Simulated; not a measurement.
# CH4, BLYP: a self-consistent calculation at fixed positions

Program: an electronic-structure code (development build), plane waves with its own PAW datasets. The system is an isolated atom, molecule or cluster in a periodic box.

## Input

Lengths are in Å, energies in eV and positions fractional. Keys for the starting density, mixing and convergence are left out.

```yaml
crystal:
  lattice:
    - [12.968029, 0.0, 0.0]
    - [0.0, 12.904416, 0.0]
    - [0.0, 0.0, 12.904199]
  atoms:
    - { symbol: C, position: [0.495665487, 0.517668584, 0.499953323] }
    - { symbol: H, position: [0.437695292, 0.501629828, 0.560139645] }
    - { symbol: H, position: [0.562304708, 0.548295343, 0.526716176] }
    - { symbol: H, position: [0.525112181, 0.439852933, 0.469705113] }
    - { symbol: H, position: [0.460401596, 0.560147067, 0.439860355] }
kpoints:
  mp_grid: { grid: [1, 1, 1], shift: [0.0, 0.0, 0.0] }
magnetization:
  spin_polarized: false
scf:
  occupations: { method: gaussian, width: 0.0204 }
  lower_state_search: "off"
hamiltonian:
  pseudopotentials: { kind: paw }
  xc: blyp
basis:
  ecutwfc: 420
```

## Result

- Free energy: -316.4952 eV per cell, -63.2990 eV per atom (its zero depends on the PAW datasets)
- Energy extrapolated to zero smearing: -316.4952 eV per cell
- Valence electrons: 8
- k-points at the start of the run: 1
- Spin: not polarised

Electrons near each atom are the smooth valence density's integral over a sphere (radii in Å: C 1.06, H 0.66). The spheres may overlap, only waves up to 11 Å⁻¹ are summed, and the values aren't ionic charges.

| Atom | Electrons |
|---|---|
| C 1 | 4.65 |
| H 2 | 0.86 |
| H 3 | 0.98 |
| H 4 | 0.82 |
| H 5 | 0.92 |

Long-wave Fourier components of the smooth valence density, as its integral over the cell times exp(-iG·r), in electrons:

| h k l | d, Å | Re | Im |
|---|---|---|---|
| 1 0 0 | 12.968 | -7.61 | -0.20 |
| 0 1 0 | 12.904 | -7.59 | 0.73 |
| 0 0 1 | 12.904 | -7.62 | -0.02 |
| 1 1 0 | 9.147 | 7.26 | -0.49 |
| 1 -1 0 | 9.147 | 7.18 | 0.88 |
| 1 0 1 | 9.147 | 7.28 | 0.20 |
| 1 0 -1 | 9.147 | 7.24 | 0.12 |
| 0 1 1 | 9.125 | 7.24 | -0.69 |
| 0 1 -1 | 9.125 | 7.23 | -0.69 |
| 1 1 1 | 7.463 | -6.95 | 0.41 |
| 1 1 -1 | 7.463 | -6.90 | 0.55 |
| 1 -1 1 | 7.463 | -6.86 | -0.78 |
| 1 -1 -1 | 7.463 | -6.83 | -0.84 |
| 2 0 0 | 6.484 | 6.56 | 0.35 |

This state isn't known to be the ground state.
